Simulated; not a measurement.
# Cr4S8Cd2, PBE +U: a self-consistent calculation at fixed positions

Program: an electronic-structure code (development build), plane waves with its own PAW datasets. The cell matches entry 1541138 of the Crystallography Open Database, at 0.995 times its volume per atom.

## Input

Lengths are in Å, energies in eV and positions fractional. Keys for the starting density, mixing and convergence are left out.

```yaml
crystal:
  lattice:
    - [0.0, 5.099588, 5.099588]
    - [5.099588, 0.0, 5.099588]
    - [5.099588, 5.099588, 0.0]
  atoms:
    - { symbol: Cr, position: [0.625, 0.625, 0.625] }
    - { symbol: Cr, position: [0.125, 0.625, 0.625] }
    - { symbol: Cr, position: [0.625, 0.625, 0.125] }
    - { symbol: Cr, position: [0.625, 0.125, 0.625] }
    - { symbol: S, position: [0.3893, 0.3893, 0.3893] }
    - { symbol: S, position: [0.4179, 0.8607, 0.8607] }
    - { symbol: S, position: [0.3893, 0.3893, 0.8321] }
    - { symbol: S, position: [0.8607, 0.4179, 0.8607] }
    - { symbol: S, position: [0.8321, 0.3893, 0.3893] }
    - { symbol: S, position: [0.8607, 0.8607, 0.8607] }
    - { symbol: S, position: [0.3893, 0.8321, 0.3893] }
    - { symbol: S, position: [0.8607, 0.8607, 0.4179] }
    - { symbol: Cd, position: [0.0, 0.0, 0.0] }
    - { symbol: Cd, position: [0.25, 0.25, 0.25] }
kpoints:
  mp_grid: { grid: [3, 3, 3], shift: [0.0, 0.0, 0.0] }
magnetization:
  spin_polarized: false
scf:
  occupations: { method: fermi_dirac }
  lower_state_search: "off"
hamiltonian:
  pseudopotentials: { kind: paw }
  xc: pbe
  hubbard:
    projectors: all-electron-ortho-atomic
    sites: [{ species: Cr, l: d, u: 7.21, j: 0.79 }]
basis:
  ecutwfc: 420
```

## Result

- Free energy: -37217.0137 eV per cell, -2658.3581 eV per atom (its zero depends on the PAW datasets)
- Energy extrapolated to zero smearing: -37216.8982 eV per cell
- Valence electrons: 144
- k-points at the start of the run: 4
- Spin: not polarised

Electrons near each atom are the smooth valence density's integral over a sphere (radii in Å: Cr 1.40, S 1.32, Cd 1.40). The spheres may overlap, only waves up to 11 Å⁻¹ are summed, and the values aren't ionic charges.

| Atom | Electrons |
|---|---|
| Cr 1 | 13.38 |
| Cr 2 | 13.38 |
| Cr 3 | 13.38 |
| Cr 4 | 13.38 |
| S 5 | 5.45 |
| S 6 | 5.45 |
| S 7 | 5.45 |
| S 8 | 5.45 |
| S 9 | 5.45 |
| S 10 | 5.45 |
| S 11 | 5.45 |
| S 12 | 5.45 |
| Cd 13 | 18.90 |
| Cd 14 | 18.90 |

Eigenvalues of the Hubbard occupation matrices (for one spin):

- Cr 1 3d: 0.14 0.14 0.58 0.58 0.98
- Cr 2 3d: 0.14 0.14 0.58 0.58 0.98
- Cr 3 3d: 0.14 0.14 0.58 0.58 0.98
- Cr 4 3d: 0.14 0.14 0.58 0.58 0.98

Long-wave Fourier components of the smooth valence density, as its integral over the cell times exp(-iG·r), in electrons:

| h k l | d, Å | Re | Im |
|---|---|---|---|
| 0 0 1 | 5.888 | -3.42 | 3.42 |
| 0 1 0 | 5.888 | -3.42 | 3.42 |
| 1 0 0 | 5.888 | -3.42 | 3.42 |
| 1 1 1 | 5.888 | -3.42 | -3.42 |
| 0 1 -1 | 3.606 | 30.8 | 0.00 |
| 1 0 -1 | 3.606 | 30.8 | 0.00 |
| 1 1 2 | 3.606 | 30.8 | 0.00 |
| 1 2 1 | 3.606 | 30.8 | 0.00 |
| 1 -1 0 | 3.606 | 30.8 | 0.00 |
| 2 1 1 | 3.606 | 30.8 | 0.00 |
| 0 1 2 | 3.075 | 26.3 | 26.3 |
| 0 2 1 | 3.075 | 26.3 | 26.3 |
| 1 0 2 | 3.075 | 26.3 | 26.3 |
| 1 1 -1 | 3.075 | 26.3 | -26.3 |

A later search on this cell and these settings reached a lower state, so the state above isn't the ground state.
